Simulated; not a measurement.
# SiFe2V, HSE06: a self-consistent calculation at fixed positions

Program: an electronic-structure code (development build), plane waves with its own PAW datasets. The cell matches entry 1539793 of the Crystallography Open Database, at 0.970 times its volume per atom.

## Input

Lengths are in Å, energies in eV and positions fractional. Keys for the starting density, mixing and convergence are left out.

```yaml
crystal:
  lattice:
    - [0.0, 2.786972, 2.786972]
    - [2.786972, 0.0, 2.786972]
    - [2.786972, 2.786972, 0.0]
  atoms:
    - { symbol: Si, position: [0.5, 0.5, 0.5] }
    - { symbol: Fe, position: [0.25, 0.25, 0.25] }
    - { symbol: Fe, position: [0.75, 0.75, 0.75] }
    - { symbol: V, position: [0.0, 0.0, 0.0] }
kpoints:
  mp_grid: { grid: [3, 3, 3], shift: [0, 0, 0] }
magnetization:
  spin_polarized: false
scf:
  occupations: { method: gaussian, width: 0.0764 }
hamiltonian:
  pseudopotentials: { kind: paw }
  xc: hse06
basis:
  ecutwfc: 420
```

## Result

The hybrid ran on the mesh above. Its free energy and density were then corrected to a 6×6×6 mesh, by adding the change that a PBE run showed between the two meshes.

- Free energy: -12504.7928 eV per cell, -3126.1982 eV per atom (its zero depends on the PAW datasets)
- Valence electrons: 49
- k-points at the start of the run: 4
- Spin: not polarised

Electrons near each atom are the smooth valence density's integral over a sphere (radii in Å: Si 1.40, Fe 1.40, V 1.40). The spheres may overlap, only waves up to 11 Å⁻¹ are summed, and the values aren't ionic charges.

| Atom | Electrons |
|---|---|
| Si 1 | 4.05 |
| Fe 2 | 16.51 |
| Fe 3 | 16.51 |
| V 4 | 12.81 |

Long-wave Fourier components of the smooth valence density, as its integral over the cell times exp(-iG·r), in electrons:

| h k l | d, Å | Re | Im |
|---|---|---|---|
| 0 0 1 | 3.218 | 7.44 | 0.00 |
| 0 1 0 | 3.218 | 7.44 | 0.00 |
| 1 0 0 | 3.218 | 7.44 | 0.00 |
| 1 1 1 | 3.218 | 7.44 | 0.00 |
| 0 1 1 | 2.787 | -13.3 | 0.00 |
| 1 0 1 | 2.787 | -13.3 | 0.00 |
| 1 1 0 | 2.787 | -13.3 | 0.00 |
| 0 1 -1 | 1.971 | 21.9 | 0.00 |
| 1 0 -1 | 1.971 | 21.9 | 0.00 |
| 1 1 2 | 1.971 | 21.9 | 0.00 |
| 1 -1 0 | 1.971 | 21.9 | 0.00 |
| 1 2 1 | 1.971 | 21.9 | 0.00 |
| 2 1 1 | 1.971 | 21.9 | 0.00 |
| 0 1 2 | 1.681 | 4.63 | 0.00 |

This state isn't known to be the ground state.
